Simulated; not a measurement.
# Al4Ag4, r2SCAN with spin-orbit coupling: a self-consistent calculation at fixed positions

Program: an electronic-structure code (development build), plane waves with its own PAW datasets. The cell is strained, with displaced atoms. It was generated, and needn't be a real material.

## Input

Lengths are in Å, energies in eV and positions fractional. Keys for the starting density, mixing and convergence are left out.

```yaml
crystal:
  lattice:
    - [4.574164, 2.577801, 0.061161]
    - [-1.523308, 2.575354, -0.021098]
    - [-1.400143, 0.856188, 9.267117]
  atoms:
    - { symbol: Al, position: [0.143749, 0.385458, 0.114755] }
    - { symbol: Al, position: [0.695303, 0.869811, 0.153313] }
    - { symbol: Al, position: [0.283123, 0.102624, 0.898211] }
    - { symbol: Al, position: [0.804374, 0.473952, 0.887911] }
    - { symbol: Ag, position: [0.435915, 0.705117, 0.637429] }
    - { symbol: Ag, position: [0.970069, 0.16735, 0.61008] }
    - { symbol: Ag, position: [0.080387, 0.877366, 0.367994] }
    - { symbol: Ag, position: [0.545795, 0.230009, 0.395602] }
kpoints:
  mp_grid: { grid: [4, 6, 2], shift: [0.0, 0.0, 0.5] }
magnetization:
  noncollinear: true
  spin_orbit: true
scf:
  occupations: { method: gaussian, width: 0.0381 }
hamiltonian:
  pseudopotentials: { kind: paw_fr }
  xc: r2scan
basis:
  ecutwfc: 500
```

## Result

- Free energy: -32545.0688 eV per cell, -4068.1336 eV per atom (its zero depends on the PAW datasets)
- Energy extrapolated to zero smearing: -32545.0672 eV per cell
- Valence electrons: 88
- k-points at the start of the run: 24
- Spin: spinor wavefunctions, with every site's spin moment under 0.01 μB

Electrons near each atom are the smooth valence density's integral over a sphere (radii in Å: Al 1.40, Ag 1.40). The spheres may overlap, only waves up to 11 Å⁻¹ are summed, and the values aren't ionic charges.

| Atom | Electrons |
|---|---|
| Al 1 | 2.11 |
| Al 2 | 1.93 |
| Al 3 | 2.00 |
| Al 4 | 1.92 |
| Ag 5 | 18.08 |
| Ag 6 | 18.07 |
| Ag 7 | 18.17 |
| Ag 8 | 18.12 |

Long-wave Fourier components of the smooth valence density, as its integral over the cell times exp(-iG·r), in electrons:

| h k l | d, Å | Re | Im |
|---|---|---|---|
| 0 0 1 | 9.285 | -45.0 | 0.32 |
| 1 0 0 | 5.236 | 0.39 | -6.46 |
| 1 0 -1 | 4.707 | 0.47 | 5.37 |
| 0 0 2 | 4.643 | 3.58 | -0.12 |
| 1 0 1 | 4.428 | 0.93 | 0.99 |
| 1 0 -2 | 3.603 | 0.09 | 4.23 |
| 1 0 2 | 3.357 | 0.36 | 0.77 |
| 0 0 3 | 3.095 | 31.4 | -1.29 |
| 0 1 0 | 2.959 | 13.2 | -2.93 |
| 0 1 1 | 2.947 | -13.0 | -2.22 |
| 1 0 -3 | 2.752 | 0.10 | -14.9 |
| 0 1 -1 | 2.708 | -6.26 | 9.89 |
| 0 1 2 | 2.679 | 5.48 | -0.22 |
| 2 0 0 | 2.618 | 33.4 | -3.53 |

This state isn't known to be the ground state.
